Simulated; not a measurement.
# Ca7N2Mn3, PBE: a self-consistent calculation at fixed positions

Program: an electronic-structure code (development build), plane waves with its own PAW datasets. The cell is a known structure type with other elements put in, then strained and with its atoms displaced. It was generated, and needn't be a real material.

## Input

Lengths are in Å, energies in eV and positions fractional. Keys for the starting density, mixing and convergence are left out.

```yaml
crystal:
  lattice:
    - [4.678835, -0.063819, -0.031976]
    - [2.500661, -11.57716, -0.002717]
    - [0.031845, 0.005231, -4.44746]
  atoms:
    - { symbol: Ca, position: [0.021665, 0.016241, 0.997565] }
    - { symbol: "N", position: [0.071326, 0.810052, 0.03245] }
    - { symbol: "N", position: [0.895283, 0.210301, 0.969507] }
    - { symbol: Ca, position: [0.39607, 0.217518, 0.005322] }
    - { symbol: Ca, position: [0.651047, 0.78027, 0.028464] }
    - { symbol: Ca, position: [0.195351, 0.579908, 0.958132] }
    - { symbol: Ca, position: [0.79452, 0.392229, 0.949153] }
    - { symbol: Mn, position: [0.29173, 0.423624, 0.466102] }
    - { symbol: Mn, position: [0.68763, 0.582281, 0.522515] }
    - { symbol: Mn, position: [0.522264, 0.972732, 0.494588] }
    - { symbol: Ca, position: [0.057169, 0.810851, 0.49863] }
    - { symbol: Ca, position: [0.857382, 0.212126, 0.490917] }
kpoints:
  mp_grid: { grid: [4, 2, 4], shift: [0.5, 0.5, 0.5] }
magnetization:
  spin_polarized: false
scf:
  occupations: { method: methfessel_paxton, width: 0.017 }
  lower_state_search: "off"
hamiltonian:
  pseudopotentials: { kind: paw }
  xc: pbe
basis:
  ecutwfc: 420
```

## Result

- Free energy: -25174.9430 eV per cell, -2097.9119 eV per atom (its zero depends on the PAW datasets)
- Energy extrapolated to zero smearing: -25174.9427 eV per cell
- Valence electrons: 125
- k-points at the start of the run: 16
- Spin: not polarised

Electrons near each atom are the smooth valence density's integral over a sphere (radii in Å: Ca 1.40, N 1.02, Mn 1.40). The spheres may overlap, only waves up to 11 Å⁻¹ are summed, and the values aren't ionic charges.

| Atom | Electrons |
|---|---|
| Ca 1 | 8.69 |
| N 2 | 4.85 |
| N 3 | 4.99 |
| Ca 4 | 8.69 |
| Ca 5 | 8.83 |
| Ca 6 | 8.60 |
| Ca 7 | 8.84 |
| Mn 8 | 14.17 |
| Mn 9 | 14.10 |
| Mn 10 | 14.12 |
| Ca 11 | 8.89 |
| Ca 12 | 8.83 |

Long-wave Fourier components of the smooth valence density, as its integral over the cell times exp(-iG·r), in electrons:

| h k l | d, Å | Re | Im |
|---|---|---|---|
| 0 1 0 | 11.542 | -5.01 | 0.04 |
| 0 2 0 | 5.771 | 5.53 | 6.19 |
| 1 1 0 | 4.609 | 0.59 | 2.53 |
| 1 0 0 | 4.559 | 0.26 | 5.96 |
| 0 0 1 | 4.447 | -7.18 | 0.97 |
| 0 1 -1 | 4.153 | 5.10 | -0.77 |
| 0 1 1 | 4.146 | 6.84 | -7.59 |
| 1 2 0 | 4.047 | -3.26 | -7.72 |
| 1 -1 0 | 3.949 | 4.01 | 2.51 |
| 0 3 0 | 3.847 | -7.35 | 7.99 |
| 0 2 -1 | 3.527 | -23.9 | -6.74 |
| 0 2 1 | 3.518 | -15.7 | -2.69 |
| 1 3 0 | 3.332 | -21.5 | -4.80 |
| 1 -2 0 | 3.241 | -20.3 | -6.68 |

This state isn't known to be the ground state.
